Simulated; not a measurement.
# NaWO3, revPBE: a self-consistent calculation at fixed positions

Program: an electronic-structure code (development build), plane waves with its own PAW datasets. The cell is strained, with displaced atoms. It was generated, and needn't be a real material.

## Input

Lengths are in Å, energies in eV and positions fractional. Keys for the starting density, mixing and convergence are left out.

```yaml
crystal:
  lattice:
    - [3.937587, 0.015686, 0.011289]
    - [0.015686, 3.84477, -0.018298]
    - [0.011289, -0.018298, 3.856733]
  atoms:
    - { symbol: Na, position: [0.986029, 0.011282, 0.013353] }
    - { symbol: W, position: [0.51934, 0.505424, 0.531446] }
    - { symbol: O, position: [0.48322, 0.456385, 0.0051] }
    - { symbol: O, position: [0.995262, 0.534127, 0.479498] }
    - { symbol: O, position: [0.488242, 0.982801, 0.498357] }
kpoints:
  mp_grid: { grid: [5, 5, 5], shift: [0.5, 0.5, 0.5] }
magnetization:
  spin_polarized: false
scf:
  occupations: { method: fermi_dirac }
  lower_state_search: "off"
hamiltonian:
  pseudopotentials: { kind: paw }
  xc: revpbe
basis:
  ecutwfc: 420
```

## Result

- Free energy: -13590.9030 eV per cell, -2718.1806 eV per atom (its zero depends on the PAW datasets)
- Energy extrapolated to zero smearing: -13590.8915 eV per cell
- Valence electrons: 41
- k-points at the start of the run: 63
- Spin: not polarised

Electrons near each atom are the smooth valence density's integral over a sphere (radii in Å: Na 1.40, W 1.40, O 0.95). The spheres may overlap, only waves up to 11 Å⁻¹ are summed, and the values aren't ionic charges.

| Atom | Electrons |
|---|---|
| Na 1 | 8.25 |
| W 2 | 13.50 |
| O 3 | 5.83 |
| O 4 | 5.79 |
| O 5 | 5.84 |

Long-wave Fourier components of the smooth valence density, as the integral over the cell of the density times exp(-iG·r), in electrons:

| h k l | d, Å | Re | Im |
|---|---|---|---|
| 1 0 0 | 3.937 | -6.90 | 1.00 |
| 0 0 1 | 3.857 | -6.67 | 0.30 |
| 0 1 0 | 3.845 | -6.57 | 0.05 |
| 1 0 1 | 2.763 | 8.40 | -2.70 |
| 1 1 0 | 2.762 | 8.44 | 0.65 |
| 1 0 -1 | 2.747 | 8.57 | 1.70 |
| 1 -1 0 | 2.740 | 8.56 | -1.15 |
| 0 1 -1 | 2.736 | 8.49 | -1.96 |
| 0 1 1 | 2.710 | 8.40 | -4.35 |
| 1 1 -1 | 2.248 | 10.9 | 1.31 |
| 1 -1 1 | 2.245 | 11.3 | 2.30 |
| 1 1 1 | 2.243 | 11.4 | 2.99 |
| 1 -1 -1 | 2.222 | 11.1 | 0.61 |
| 2 0 0 | 1.969 | 17.7 | 1.24 |

This state isn't known to be the ground state.
